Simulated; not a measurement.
# Nd2B12, PBE: a self-consistent calculation at fixed positions

Program: an electronic-structure code (development build), plane waves with its own PAW datasets. The cell is disordered. It was generated, and needn't be a real material.

## Input

Lengths are in Å, energies in eV and positions fractional. Keys for the starting density, mixing and convergence are left out.

```yaml
crystal:
  lattice:
    - [5.869436, -0.754305, -0.272353]
    - [-0.484338, 5.753512, -0.594799]
    - [0.935616, -0.313732, 4.434103]
  atoms:
    - { symbol: Nd, position: [0.532397, 0.952955, 0.488233] }
    - { symbol: Nd, position: [0.040079, 0.143829, 0.670997] }
    - { symbol: B, position: [0.376761, 0.212237, 0.9592] }
    - { symbol: B, position: [0.055453, 0.829461, 0.007145] }
    - { symbol: B, position: [0.779347, 0.753072, 0.829532] }
    - { symbol: B, position: [0.360777, 0.783655, 0.988564] }
    - { symbol: B, position: [0.855739, 0.698253, 0.321678] }
    - { symbol: B, position: [0.434077, 0.454101, 0.725568] }
    - { symbol: B, position: [0.657466, 0.164461, 0.024068] }
    - { symbol: B, position: [0.386599, 0.339971, 0.336803] }
    - { symbol: B, position: [0.119498, 0.528989, 0.068948] }
    - { symbol: B, position: [0.743566, 0.425015, 0.815024] }
    - { symbol: B, position: [0.55109, 0.572384, 0.114202] }
    - { symbol: B, position: [0.127115, 0.696173, 0.469484] }
kpoints:
  mp_grid: { grid: [3, 3, 4], shift: [0.5, 0.5, 0.0] }
magnetization:
  spin_polarized: false
scf:
  occupations: { method: fermi_dirac }
  lower_state_search: "off"
hamiltonian:
  pseudopotentials: { kind: paw }
  xc: pbe
basis:
  ecutwfc: 420
```

## Result

- Free energy: -16518.8603 eV per cell, -1179.9186 eV per atom (its zero depends on the PAW datasets)
- Energy extrapolated to zero smearing: -16518.4612 eV per cell
- Valence electrons: 64
- k-points at the start of the run: 19
- Spin: not polarised

Electrons near each atom are the smooth valence density's integral over a sphere (radii in Å: Nd 1.40, B 1.15). The spheres may overlap, only waves up to 11 Å⁻¹ are summed, and the values aren't ionic charges.

| Atom | Electrons |
|---|---|
| Nd 1 | 11.88 |
| Nd 2 | 11.85 |
| B 3 | 3.08 |
| B 4 | 2.89 |
| B 5 | 2.74 |
| B 6 | 2.82 |
| B 7 | 2.76 |
| B 8 | 2.91 |
| B 9 | 2.81 |
| B 10 | 2.98 |
| B 11 | 2.76 |
| B 12 | 2.95 |
| B 13 | 3.08 |
| B 14 | 2.64 |

Long-wave Fourier components of the smooth valence density, as the integral over the cell of the density times exp(-iG·r), in electrons:

| h k l | d, Å | Re | Im |
|---|---|---|---|
| 1 0 0 | 5.746 | -3.52 | -1.34 |
| 0 1 0 | 5.612 | 9.09 | -0.85 |
| 1 -1 0 | 4.430 | 1.42 | 3.65 |
| 0 0 1 | 4.423 | -4.91 | 7.51 |
| 0 1 -1 | 3.773 | -16.8 | -3.56 |
| 1 0 1 | 3.759 | 2.02 | 6.44 |
| 1 1 0 | 3.698 | -3.64 | -1.95 |
| 1 -1 1 | 3.562 | -1.25 | -0.18 |
| 1 0 -1 | 3.296 | 1.81 | -5.95 |
| 0 1 1 | 3.236 | -2.18 | 4.02 |
| 2 0 0 | 2.873 | 10.6 | -4.26 |
| 1 1 -1 | 2.860 | -0.76 | -0.77 |
| 1 -1 -1 | 2.824 | 4.40 | -9.78 |
| 1 1 1 | 2.814 | 11.9 | 6.09 |

This state isn't known to be the ground state. Spin polarisation was switched off, and a magnetic state may lie much lower.
